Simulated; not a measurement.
# Zr2, PBE: a self-consistent calculation at fixed positions

Program: an electronic-structure code (development build), plane waves with its own PAW datasets. The cell is a known structure type with other elements put in, then strained and with its atoms displaced. It was generated, and needn't be a real material.

## Input

Lengths are in Å, energies in eV and positions fractional. Keys for the starting density, mixing and convergence are left out.

```yaml
crystal:
  lattice:
    - [1.460976, 2.590584, -0.050414]
    - [-1.449694, 2.58407, -0.040399]
    - [-0.015825, -0.082854, 4.805115]
  atoms:
    - { symbol: Zr, position: [0.323076, 0.354654, 0.252473] }
    - { symbol: Zr, position: [0.661809, 0.658555, 0.761278] }
kpoints:
  mp_grid: { grid: [7, 7, 4], shift: [0.5, 0.5, 0.5] }
magnetization:
  spin_polarized: false
scf:
  occupations: { method: fermi_dirac }
  lower_state_search: "off"
hamiltonian:
  pseudopotentials: { kind: paw }
  xc: pbe
basis:
  ecutwfc: 420
```

## Result

- Free energy: -8366.6972 eV per cell, -4183.3486 eV per atom (its zero depends on the PAW datasets)
- Energy extrapolated to zero smearing: -8366.6698 eV per cell
- Valence electrons: 24
- k-points at the start of the run: 98
- Spin: not polarised

Electrons near each atom are the smooth valence density's integral over a sphere (radii in Å: Zr 1.40). The spheres may overlap, only waves up to 11 Å⁻¹ are summed, and the values aren't ionic charges.

| Atom | Electrons |
|---|---|
| Zr 1 | 10.54 |
| Zr 2 | 10.54 |

Long-wave Fourier components of the smooth valence density, as its integral over the cell times exp(-iG·r), in electrons:

| h k l | d, Å | Re | Im |
|---|---|---|---|
| 0 0 1 | 4.803 | 0.49 | -0.02 |
| 1 1 0 | 2.586 | -4.28 | -0.03 |
| 1 0 0 | 2.541 | -4.66 | -0.22 |
| 0 1 0 | 2.532 | -5.52 | 0.23 |
| 0 0 2 | 2.401 | -8.73 | 0.76 |
| 1 1 -1 | 2.311 | -7.48 | -0.37 |
| 1 0 -1 | 2.268 | 6.79 | 0.62 |
| 0 1 -1 | 2.250 | 6.26 | 0.01 |
| 1 1 1 | 2.245 | 6.93 | -0.26 |
| 0 1 1 | 2.229 | -6.38 | 0.54 |
| 1 0 1 | 2.225 | -6.82 | -0.03 |
| 1 1 -2 | 1.791 | 1.95 | 0.18 |
| 1 0 -2 | 1.766 | 2.56 | 0.35 |
| 0 1 -2 | 1.752 | 2.96 | 0.13 |

This state isn't known to be the ground state.
